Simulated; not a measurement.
# Ta2F6, r2SCAN: a self-consistent calculation at fixed positions

Program: an electronic-structure code (development build), plane waves with its own PAW datasets. The cell is a slab in vacuum. It was generated, and needn't be a real material.

## Input

Lengths are in Å, energies in eV and positions fractional. Keys for the starting density, mixing and convergence are left out.

```yaml
crystal:
  lattice:
    - [4.063414, 0.0, 0.0]
    - [0.072773, -3.86146, 0.0]
    - [0.0, 0.0, 19.476234]
  atoms:
    - { symbol: Ta, position: [0.005179, 0.995336, 0.049832] }
    - { symbol: Ta, position: [0.98192, 0.009775, 0.250482] }
    - { symbol: F, position: [0.48749, 0.996731, 0.04984] }
    - { symbol: F, position: [0.485059, 0.022353, 0.248488] }
    - { symbol: F, position: [0.987858, 0.012542, 0.149161] }
    - { symbol: F, position: [0.959149, 0.014093, 0.349784] }
    - { symbol: F, position: [0.000634, 0.49905, 0.049051] }
    - { symbol: F, position: [0.983616, 0.513736, 0.251832] }
kpoints:
  mp_grid: { grid: [5, 5, 1], shift: [0.5, 0.5, 0.0] }
magnetization:
  spin_polarized: false
scf:
  occupations: { method: fermi_dirac }
  lower_state_search: "off"
hamiltonian:
  pseudopotentials: { kind: paw }
  xc: r2scan
basis:
  ecutwfc: 500
```

## Result

- Free energy: -24748.3698 eV per cell, -3093.5462 eV per atom (its zero depends on the PAW datasets)
- Energy extrapolated to zero smearing: -24748.2588 eV per cell
- Valence electrons: 68
- k-points at the start of the run: 13
- Spin: not polarised

Electrons near each atom are the smooth valence density's integral over a sphere (radii in Å: Ta 1.40, F 0.96). The spheres may overlap, only waves up to 11 Å⁻¹ are summed, and the values aren't ionic charges.

| Atom | Electrons |
|---|---|
| Ta 1 | 11.82 |
| Ta 2 | 11.91 |
| F 3 | 6.80 |
| F 4 | 6.81 |
| F 5 | 6.86 |
| F 6 | 6.72 |
| F 7 | 6.87 |
| F 8 | 6.88 |

Long-wave Fourier components of the smooth valence density, as its integral over the cell times exp(-iG·r), in electrons:

| h k l | d, Å | Re | Im |
|---|---|---|---|
| 0 0 1 | 19.476 | 25.2 | -46.0 |
| 0 0 2 | 9.738 | -8.88 | -14.7 |
| 0 0 3 | 6.492 | 14.5 | 0.38 |
| 0 0 4 | 4.869 | 18.8 | -21.4 |
| 1 0 0 | 4.063 | 29.0 | 2.34 |
| 1 0 1 | 3.977 | 10.3 | -21.9 |
| 1 0 -1 | 3.977 | 5.56 | 19.2 |
| 0 0 5 | 3.895 | -0.10 | -28.6 |
| 0 1 0 | 3.861 | 28.6 | -1.54 |
| 0 1 1 | 3.788 | 6.35 | -20.0 |
| 0 1 -1 | 3.788 | 9.41 | 20.6 |
| 1 0 2 | 3.749 | -6.52 | -6.66 |
| 1 0 -2 | 3.749 | -3.43 | 2.39 |
| 0 1 2 | 3.590 | -4.76 | -3.51 |

This state isn't known to be the ground state.
